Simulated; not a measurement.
# Gd2Zn6Ge3, r2SCAN +U: a self-consistent calculation at fixed positions

Program: an electronic-structure code (development build), plane waves with its own PAW datasets. The cell is strained, with displaced atoms. It was generated, and needn't be a real material.

## Input

Lengths are in Å, energies in eV and positions fractional. Keys for the starting density, mixing and convergence are left out.

```yaml
crystal:
  lattice:
    - [3.935541, 6.800094, -0.005008]
    - [-3.92514, 6.794089, -0.012926]
    - [0.004202, -0.005494, 4.167291]
  atoms:
    - { symbol: Gd, position: [0.33237, 0.337616, 0.005851] }
    - { symbol: Gd, position: [0.667804, 0.666715, 0.00214] }
    - { symbol: Zn, position: [0.709951, 0.2863, 0.4875] }
    - { symbol: Zn, position: [0.295269, 0.995336, 0.495309] }
    - { symbol: Zn, position: [0.992465, 0.721091, 0.501874] }
    - { symbol: Ge, position: [0.386979, 0.610498, 0.495748] }
    - { symbol: Ge, position: [0.615042, 0.997912, 0.498751] }
    - { symbol: Ge, position: [0.999002, 0.391095, 0.50571] }
    - { symbol: Zn, position: [0.186388, 0.811244, 0.005984] }
    - { symbol: Zn, position: [0.801724, 0.005241, 0.99441] }
    - { symbol: Zn, position: [0.994805, 0.199267, 0.010489] }
kpoints:
  mp_grid: { grid: [3, 3, 4], shift: [0.0, 0.0, 0.0] }
magnetization:
  spin_polarized: false
scf:
  occupations: { method: gaussian, width: 0.0418 }
hamiltonian:
  pseudopotentials: { kind: paw }
  xc: r2scan
  hubbard:
    projectors: all-electron-ortho-atomic
    sites: [{ species: Zn, l: d, u_eff: 6.76 }]
basis:
  ecutwfc: 500
```

## Result

- Free energy: -51542.9765 eV per cell, -4685.7251 eV per atom (its zero depends on the PAW datasets)
- Energy extrapolated to zero smearing: -51542.9722 eV per cell
- Valence electrons: 150
- k-points at the start of the run: 19
- Spin: not polarised

Electrons near each atom are the smooth valence density's integral over a sphere (radii in Å: Gd 1.40, Zn 1.40, Ge 1.40). The spheres may overlap, only waves up to 11 Å⁻¹ are summed, and the values aren't ionic charges.

| Atom | Electrons |
|---|---|
| Gd 1 | 15.81 |
| Gd 2 | 15.80 |
| Zn 3 | 11.17 |
| Zn 4 | 11.14 |
| Zn 5 | 11.18 |
| Ge 6 | 13.05 |
| Ge 7 | 13.11 |
| Ge 8 | 13.04 |
| Zn 9 | 11.30 |
| Zn 10 | 11.34 |
| Zn 11 | 11.31 |

Eigenvalues of the Hubbard occupation matrices (for one spin):

- Zn 3 3d: 1.00 1.00 1.00 1.00 1.00
- Zn 4 3d: 1.00 1.00 1.00 1.00 1.00
- Zn 5 3d: 1.00 1.00 1.00 1.00 1.00
- Zn 9 3d: 1.00 1.00 1.00 1.00 1.00
- Zn 10 3d: 1.00 1.00 1.00 1.00 1.00
- Zn 11 3d: 1.00 1.00 1.00 1.00 1.00

Long-wave Fourier components of the smooth valence density, as its integral over the cell times exp(-iG·r), in electrons:

| h k l | d, Å | Re | Im |
|---|---|---|---|
| 1 0 0 | 6.809 | 1.92 | 1.48 |
| 0 1 0 | 6.800 | 2.06 | 0.30 |
| 1 1 0 | 6.797 | 2.07 | 1.08 |
| 0 0 1 | 4.167 | -7.69 | -2.27 |
| 1 -1 0 | 3.930 | -3.65 | 14.3 |
| 2 1 0 | 3.928 | -3.26 | -14.2 |
| 1 2 0 | 3.923 | -2.84 | 13.6 |
| 0 1 -1 | 3.558 | 4.57 | -0.96 |
| 1 1 -1 | 3.557 | 5.41 | 1.03 |
| 1 0 1 | 3.555 | 4.51 | 0.58 |
| 1 0 -1 | 3.554 | 5.60 | -0.80 |
| 1 1 1 | 3.549 | 4.07 | -1.66 |
| 0 1 1 | 3.548 | 2.84 | -0.91 |
| 2 0 0 | 3.405 | -9.58 | 1.05 |

This state isn't known to be the ground state.
